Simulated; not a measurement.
# GdTa3, r2SCAN: a self-consistent calculation at fixed positions

Program: an electronic-structure code (development build), plane waves with its own PAW datasets. The cell is a known structure type with other elements put in, at an estimated volume. It was generated, and needn't be a real material.

## Input

Lengths are in Å, energies in eV and positions fractional. Keys for the starting density, mixing and convergence are left out.

```yaml
crystal:
  lattice:
    - [4.187457, 0.0, 0.0]
    - [0.0, 4.187457, 0.0]
    - [0.0, 0.0, 4.187457]
  atoms:
    - { symbol: Gd, position: [0.0, 0.0, 0.0] }
    - { symbol: Ta, position: [0.0, 0.5, 0.5] }
    - { symbol: Ta, position: [0.5, 0.0, 0.5] }
    - { symbol: Ta, position: [0.5, 0.5, 0.0] }
kpoints:
  mp_grid: { grid: [4, 4, 4], shift: [0.5, 0.5, 0.5] }
magnetization:
  spin_polarized: false
scf:
  occupations: { method: fermi_dirac }
  lower_state_search: standard
hamiltonian:
  pseudopotentials: { kind: paw }
  xc: r2scan
basis:
  ecutwfc: 500
```

## Result

- Free energy: -39168.5669 eV per cell, -9792.1417 eV per atom (its zero depends on the PAW datasets)
- Energy extrapolated to zero smearing: -39168.4616 eV per cell
- Valence electrons: 57
- k-points at the start of the run: 32 (the crystal's symmetry wasn't imposed)
- Spin: not polarised

Electrons near each atom are the smooth valence density's integral over a sphere (radii in Å: Gd 1.40, Ta 1.40). The spheres may overlap, only waves up to 11 Å⁻¹ are summed, and the values aren't ionic charges.

| Atom | Electrons |
|---|---|
| Gd 1 | 16.41 |
| Ta 2 | 11.37 |
| Ta 3 | 11.37 |
| Ta 4 | 11.37 |

Long-wave Fourier components of the smooth valence density, as its integral over the cell times exp(-iG·r), in electrons:

| h k l | d, Å | Re | Im |
|---|---|---|---|
| 0 0 1 | 4.188 | 4.34 | 0.00 |
| 0 1 0 | 4.188 | 4.34 | 0.00 |
| 1 0 0 | 4.188 | 4.34 | 0.00 |
| 0 1 1 | 2.961 | 3.98 | 0.00 |
| 0 1 -1 | 2.961 | 3.94 | 0.00 |
| 1 0 1 | 2.961 | 3.98 | 0.00 |
| 1 0 -1 | 2.961 | 3.94 | 0.00 |
| 1 1 0 | 2.961 | 3.98 | 0.00 |
| 1 -1 0 | 2.961 | 3.94 | 0.00 |
| 1 1 1 | 2.418 | 22.9 | 0.00 |
| 1 1 -1 | 2.418 | 22.9 | 0.00 |
| 1 -1 1 | 2.418 | 22.9 | 0.00 |
| 1 -1 -1 | 2.418 | 22.9 | 0.00 |
| 0 0 2 | 2.094 | 18.2 | 0.00 |

This state isn't known to be the ground state.
